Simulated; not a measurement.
# O6Ba2MoCo, r2SCAN +U: a self-consistent calculation at fixed positions

Program: an electronic-structure code (development build), plane waves with its own PAW datasets. The cell matches entry 4031513 of the Crystallography Open Database, at 1.038 times its volume per atom.

## Input

Lengths are in Å, energies in eV and positions fractional. Keys for the starting density, mixing and convergence are left out.

```yaml
crystal:
  lattice:
    - [0.0, 4.09343089, 4.09343089]
    - [4.09343089, 0.0, 4.09343089]
    - [4.09343089, 4.09343089, 0.0]
  atoms:
    - { symbol: O, position: [0.7386, 0.2614, 0.2614] }
    - { symbol: O, position: [0.2614, 0.7386, 0.2614] }
    - { symbol: O, position: [0.2614, 0.7386, 0.7386] }
    - { symbol: O, position: [0.7386, 0.2614, 0.7386] }
    - { symbol: O, position: [0.2614, 0.2614, 0.7386] }
    - { symbol: O, position: [0.7386, 0.7386, 0.2614] }
    - { symbol: Ba, position: [0.25, 0.25, 0.25] }
    - { symbol: Ba, position: [0.75, 0.75, 0.75] }
    - { symbol: Mo, position: [0.5, 0.5, 0.5] }
    - { symbol: Co, position: [0.0, 0.0, 0.0] }
kpoints:
  mp_grid: { grid: [4, 4, 4], shift: [0.0, 0.0, 0.0] }
magnetization:
  spin_polarized: true
scf:
  occupations: { method: fermi_dirac }
hamiltonian:
  pseudopotentials: { kind: paw }
  xc: r2scan
  hubbard:
    projectors: all-electron-ortho-atomic
    sites: [{ species: Co, l: d, u_eff: 5.1 }]
basis:
  ecutwfc: 500
```

## Result

- Free energy: -25448.1969 eV per cell, -2544.8197 eV per atom (its zero depends on the PAW datasets)
- Energy extrapolated to zero smearing: -25448.1969 eV per cell
- Valence electrons: 87
- k-points at the start of the run: 36 (the crystal's symmetry wasn't imposed)
- Spin: collinear
- Total spin moment of the cell: about 3.0 μB

Electrons near each atom are the smooth valence density's integral over a sphere (radii in Å: O 0.95, Ba 1.40, Mo 1.40, Co 1.39). The spheres may overlap, only waves up to 11 Å⁻¹ are summed, and the values aren't ionic charges. The spin moments are the program's own, from other spheres that don't overlap.

| Atom | Electrons | Spin moment, μB |
|---|---|---|
| O 1 | 5.72 | 0.02 |
| O 2 | 5.72 | 0.02 |
| O 3 | 5.72 | 0.02 |
| O 4 | 5.72 | 0.02 |
| O 5 | 5.72 | 0.02 |
| O 6 | 5.72 | 0.02 |
| Ba 7 | 7.36 | 0.00 |
| Ba 8 | 7.36 | 0.00 |
| Mo 9 | 13.40 | 0.02 |
| Co 10 | 16.22 | 2.69 |

Eigenvalues of the Hubbard occupation matrices (spin up; spin down):

- Co 10 3d: 0.99 0.99 1.00 1.00 1.00; 0.03 0.09 0.09 0.99 0.99

Long-wave Fourier components of the smooth valence density, as its integral over the cell times exp(-iG·r), in electrons:

| h k l | d, Å | Re | Im |
|---|---|---|---|
| 0 0 1 | 4.727 | 1.86 | 0.00 |
| 0 1 0 | 4.727 | 1.87 | 0.00 |
| 1 0 0 | 4.727 | 1.86 | 0.00 |
| 1 1 1 | 4.727 | 1.86 | 0.00 |
| 0 1 1 | 4.093 | 23.4 | 0.00 |
| 1 0 1 | 4.093 | 23.4 | 0.00 |
| 1 1 0 | 4.093 | 23.4 | 0.00 |
| 0 1 -1 | 2.894 | 17.1 | 0.00 |
| 1 0 -1 | 2.894 | 17.0 | 0.00 |
| 1 1 2 | 2.894 | 17.0 | 0.00 |
| 1 2 1 | 2.894 | 17.1 | 0.00 |
| 1 -1 0 | 2.894 | 17.1 | 0.00 |
| 2 1 1 | 2.894 | 17.0 | 0.00 |
| 1 1 -1 | 2.468 | 5.78 | 0.00 |

This state isn't known to be the ground state.
